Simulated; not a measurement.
# ReO6YSr2, a composed functional: a self-consistent calculation at fixed positions

Program: an electronic-structure code (development build), plane waves with its own PAW datasets. The cell is strained, with displaced atoms. It was generated, and needn't be a real material.

## Input

Lengths are in Å, energies in eV and positions fractional. Keys for the starting density, mixing and convergence are left out.

```yaml
crystal:
  lattice:
    - [0.044726, 4.107622, 4.110319]
    - [4.1292, -0.015926, 4.170971]
    - [4.101842, 4.140915, 0.011433]
  atoms:
    - { symbol: Re, position: [0.997044, 0.995553, 0.996997] }
    - { symbol: O, position: [0.763337, 0.248624, 0.236829] }
    - { symbol: O, position: [0.259023, 0.746156, 0.244925] }
    - { symbol: O, position: [0.252917, 0.757939, 0.760023] }
    - { symbol: O, position: [0.732945, 0.262211, 0.755493] }
    - { symbol: O, position: [0.250005, 0.245169, 0.745594] }
    - { symbol: O, position: [0.749474, 0.748796, 0.247474] }
    - { symbol: "Y", position: [0.480782, 0.491669, 0.509755] }
    - { symbol: Sr, position: [0.229705, 0.267362, 0.239788] }
    - { symbol: Sr, position: [0.731335, 0.761421, 0.776933] }
kpoints:
  mp_grid: { grid: [4, 4, 4], shift: [0.5, 0.0, 0.5] }
magnetization:
  spin_polarized: false
scf:
  occupations: { method: fermi_dirac, width: 0.0394 }
  lower_state_search: "off"
hamiltonian:
  pseudopotentials: { kind: paw }
  xc:
    exchange: { pbe: { weight: 1.0, kappa: 0.577, mu: 0.2582 } }
    correlation: pbe
basis:
  ecutwfc: 420
```

## Result

- Free energy: -25319.6637 eV per cell, -2531.9664 eV per atom (its zero depends on the PAW datasets)
- Energy extrapolated to zero smearing: -25319.6452 eV per cell
- Valence electrons: 82
- k-points at the start of the run: 32
- Spin: not polarised

Electrons near each atom are the smooth valence density's integral over a sphere (radii in Å: Re 1.40, O 0.95, Y 1.40, Sr 1.40). The spheres may overlap, only waves up to 11 Å⁻¹ are summed, and the values aren't ionic charges.

| Atom | Electrons |
|---|---|
| Re 1 | 13.87 |
| O 2 | 5.70 |
| O 3 | 5.71 |
| O 4 | 5.73 |
| O 5 | 5.69 |
| O 6 | 5.74 |
| O 7 | 5.67 |
| Y 8 | 9.87 |
| Sr 9 | 7.97 |
| Sr 10 | 7.98 |

Long-wave Fourier components of the smooth valence density, as its integral over the cell times exp(-iG·r), in electrons:

| h k l | d, Å | Re | Im |
|---|---|---|---|
| 0 1 0 | 4.797 | 3.06 | -0.08 |
| 1 1 1 | 4.773 | 2.96 | -0.17 |
| 0 0 1 | 4.755 | 6.14 | 0.58 |
| 1 0 0 | 4.704 | 2.96 | -0.73 |
| 1 1 0 | 4.134 | 15.4 | 0.33 |
| 1 0 1 | 4.132 | 15.7 | -0.50 |
| 0 1 1 | 4.093 | 15.8 | 2.46 |
| 0 1 -1 | 2.940 | 13.0 | 0.31 |
| 1 2 1 | 2.934 | 13.0 | 0.53 |
| 1 1 2 | 2.914 | 12.8 | 1.35 |
| 2 1 1 | 2.905 | 12.6 | 1.17 |
| 1 -1 0 | 2.901 | 12.8 | 1.83 |
| 1 0 -1 | 2.883 | 12.6 | 3.42 |
| 1 2 0 | 2.510 | 2.45 | -0.47 |

This state isn't known to be the ground state.
